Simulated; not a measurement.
# I2O2Br2, a composed functional: a self-consistent calculation at fixed positions

Program: an electronic-structure code (development build), plane waves with its own PAW datasets. The cell is strained, with displaced atoms. It was generated, and needn't be a real material.

## Input

Lengths are in Å, energies in eV and positions fractional. Keys for the starting density, mixing and convergence are left out.

```yaml
crystal:
  lattice:
    - [4.055243, 0.006113, 0.001527]
    - [0.005452, 3.64074, -0.062275]
    - [0.003263, -0.149161, 8.696473]
  atoms:
    - { symbol: I, position: [0.993366, 0.508115, 0.098593] }
    - { symbol: I, position: [0.508499, 0.957982, 0.881343] }
    - { symbol: O, position: [0.994405, 0.036438, 0.981456] }
    - { symbol: O, position: [0.481691, 0.513563, 0.018213] }
    - { symbol: Br, position: [0.992145, 0.006387, 0.329129] }
    - { symbol: Br, position: [0.499972, 0.514916, 0.661545] }
kpoints:
  mp_grid: { grid: [3, 3, 1], shift: [0, 0, 0] }
magnetization:
  spin_polarized: false
scf:
  occupations: { method: gaussian, width: 0.0558 }
hamiltonian:
  pseudopotentials: { kind: paw }
  xc: { preset: r2scan0, exx: 0.2 }
basis:
  ecutwfc: 500
```

## Result

The hybrid ran on the mesh above. Its free energy and density were then corrected to a 5×5×2 mesh, by adding the change that an r2SCAN run showed between the two meshes.

- Free energy: -21764.5257 eV per cell, -3627.4210 eV per atom (its zero depends on the PAW datasets)
- Valence electrons: 60
- k-points at the start of the run: 5
- Spin: not polarised

Electrons near each atom are the smooth valence density's integral over a sphere (radii in Å: I 1.40, O 0.95, Br 1.40). The spheres may overlap, only waves up to 11 Å⁻¹ are summed, and the values aren't ionic charges.

| Atom | Electrons |
|---|---|
| I 1 | 15.35 |
| I 2 | 15.27 |
| O 3 | 5.83 |
| O 4 | 5.78 |
| Br 5 | 6.15 |
| Br 6 | 6.16 |

Long-wave Fourier components of the smooth valence density, as its integral over the cell times exp(-iG·r), in electrons:

| h k l | d, Å | Re | Im |
|---|---|---|---|
| 0 0 1 | 8.693 | 29.3 | 1.32 |
| 0 0 2 | 4.346 | 10.6 | 0.56 |
| 1 0 0 | 4.055 | 0.19 | 0.99 |
| 1 0 1 | 3.676 | 1.06 | -19.7 |
| 1 0 -1 | 3.674 | 1.23 | 20.4 |
| 0 1 0 | 3.639 | -0.36 | 3.10 |
| 0 1 -1 | 3.398 | 0.80 | -6.86 |
| 0 1 1 | 3.317 | -2.83 | 10.3 |
| 1 0 2 | 2.966 | 1.79 | -12.6 |
| 1 0 -2 | 2.964 | 2.63 | 12.1 |
| 0 0 3 | 2.897 | 4.75 | -1.12 |
| 0 1 -2 | 2.838 | -1.36 | -24.7 |
| 0 1 2 | 2.744 | -3.98 | 23.5 |
| 1 1 0 | 2.712 | -5.35 | -2.68 |

This state isn't known to be the ground state.
